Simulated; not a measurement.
# Sb2Rh2Mn2, a composed functional: a self-consistent calculation at fixed positions

Program: an electronic-structure code (development build), plane waves with its own PAW datasets. The cell is strained, with displaced atoms. It was generated, and needn't be a real material.

## Input

Lengths are in Å, energies in eV and positions fractional. Keys for the starting density, mixing and convergence are left out.

```yaml
crystal:
  lattice:
    - [-2.94463, -0.019296, 3.061556]
    - [3.039185, -0.042368, 3.156111]
    - [-0.023072, 5.911587, -0.061664]
  atoms:
    - { symbol: Sb, position: [0.943942, 0.033145, 0.978615] }
    - { symbol: Sb, position: [0.437257, 0.464308, 0.486659] }
    - { symbol: Rh, position: [0.021538, 0.494418, 0.272644], spin: 1.0 }
    - { symbol: Rh, position: [0.515555, 0.983346, 0.732481], spin: 1.0 }
    - { symbol: Mn, position: [0.959729, 0.984486, 0.474466], spin: 4.5 }
    - { symbol: Mn, position: [0.494908, 0.524047, 0.979532], spin: 4.5 }
kpoints:
  mp_grid: { grid: [3, 3, 2], shift: [0, 0, 0] }
magnetization:
  spin_polarized: true
scf:
  occupations: { method: fermi_dirac }
hamiltonian:
  pseudopotentials: { kind: paw }
  xc: { exchange: pbe, correlation: pbe, exx: { coeff: 0.127 } }
basis:
  ecutwfc: 420
```

## Result

The hybrid ran on the mesh above. Its free energy and density were then corrected to a 4×4×3 mesh, by adding the change that a PBE run showed between the two meshes.

- Free energy: -33576.4870 eV per cell, -5596.0812 eV per atom (its zero depends on the PAW datasets)
- Valence electrons: 94
- k-points at the start of the run: 10
- Spin: collinear
- Total spin moment of the cell: about 7.3 μB

Electrons near each atom are the smooth valence density's integral over a sphere (radii in Å: Sb 1.40, Rh 1.40, Mn 1.40). The spheres may overlap, only waves up to 11 Å⁻¹ are summed, and the values aren't ionic charges. The spin moments are the program's own, from other spheres that don't overlap.

| Atom | Electrons | Spin moment, μB |
|---|---|---|
| Sb 1 | 13.35 | -0.08 |
| Sb 2 | 13.61 | -0.05 |
| Rh 3 | 16.87 | 0.03 |
| Rh 4 | 16.75 | 0.01 |
| Mn 5 | 14.39 | 3.73 |
| Mn 6 | 14.17 | 3.98 |

Long-wave Fourier components of the smooth valence density, as its integral over the cell times exp(-iG·r), in electrons:

| h k l | d, Å | Re | Im |
|---|---|---|---|
| 0 0 1 | 5.911 | -3.81 | 0.28 |
| 0 1 0 | 4.378 | 0.08 | -0.86 |
| 1 0 0 | 4.245 | -0.24 | 1.72 |
| 0 1 -1 | 3.551 | -0.64 | -22.3 |
| 0 1 1 | 3.485 | -3.97 | 23.4 |
| 1 0 -1 | 3.462 | -0.79 | 28.9 |
| 1 0 1 | 3.434 | -7.11 | -20.5 |
| 1 1 0 | 3.107 | 14.7 | 10.1 |
| 1 -1 0 | 2.991 | 15.4 | 13.7 |
| 0 0 2 | 2.955 | 16.1 | 10.3 |
| 1 1 -1 | 2.773 | 2.50 | -8.49 |
| 1 1 1 | 2.728 | 6.37 | -7.94 |
| 1 -1 1 | 2.676 | 0.54 | 2.63 |
| 1 -1 -1 | 2.661 | 1.95 | 2.67 |

This state isn't known to be the ground state.
